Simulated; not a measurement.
# LaSi2Co2, PBE: a self-consistent calculation at fixed positions

Program: an electronic-structure code (development build), plane waves with its own PAW datasets. The cell is strained, with displaced atoms. It was generated, and needn't be a real material.

## Input

Lengths are in Å, energies in eV and positions fractional. Keys for the starting density, mixing and convergence are left out.

```yaml
crystal:
  lattice:
    - [0.045917, 3.957263, 0.01239]
    - [3.935937, 0.045917, -0.021129]
    - [2.017431, 1.986049, -4.749775]
  atoms:
    - { symbol: La, position: [0.987425, 0.988134, 0.994532] }
    - { symbol: Si, position: [0.37213, 0.383166, 0.249779] }
    - { symbol: Si, position: [0.626419, 0.632055, 0.745703] }
    - { symbol: Co, position: [0.76406, 0.251899, 0.496441] }
    - { symbol: Co, position: [0.268429, 0.741097, 0.494911] }
kpoints:
  mp_grid: { grid: [5, 5, 4], shift: [0.0, 0.0, 0.5] }
magnetization:
  spin_polarized: false
scf:
  occupations: { method: fermi_dirac }
  lower_state_search: "off"
hamiltonian:
  pseudopotentials: { kind: paw }
  xc: pbe
basis:
  ecutwfc: 420
```

## Result

- Free energy: -17777.2282 eV per cell, -3555.4456 eV per atom (its zero depends on the PAW datasets)
- Energy extrapolated to zero smearing: -17777.1632 eV per cell
- Valence electrons: 53
- k-points at the start of the run: 50
- Spin: not polarised

Electrons near each atom are the smooth valence density's integral over a sphere (radii in Å: La 1.40, Si 1.40, Co 1.39). The spheres may overlap, only waves up to 11 Å⁻¹ are summed, and the values aren't ionic charges.

| Atom | Electrons |
|---|---|
| La 1 | 8.44 |
| Si 2 | 3.94 |
| Si 3 | 3.91 |
| Co 4 | 17.13 |
| Co 5 | 17.13 |

Long-wave Fourier components of the smooth valence density, as its integral over the cell times exp(-iG·r), in electrons:

| h k l | d, Å | Re | Im |
|---|---|---|---|
| 0 0 1 | 4.745 | -22.8 | -0.57 |
| 1 0 0 | 3.660 | 2.63 | 0.46 |
| 0 1 1 | 3.649 | 4.08 | 0.74 |
| 1 0 1 | 3.643 | 3.20 | 0.56 |
| 0 1 0 | 3.621 | 2.01 | 0.51 |
| 1 1 1 | 2.823 | -19.1 | 1.91 |
| 1 -1 0 | 2.758 | -18.8 | 3.13 |
| 0 1 2 | 2.479 | 2.48 | 0.29 |
| 1 0 -1 | 2.479 | 3.91 | 0.07 |
| 1 0 2 | 2.463 | 3.29 | 0.43 |
| 0 1 -1 | 2.452 | 4.01 | 0.05 |
| 1 1 2 | 2.430 | 24.7 | -0.02 |
| 1 1 0 | 2.423 | 24.6 | -1.40 |
| 1 -1 -1 | 2.397 | 24.2 | -3.41 |

This state isn't known to be the ground state.
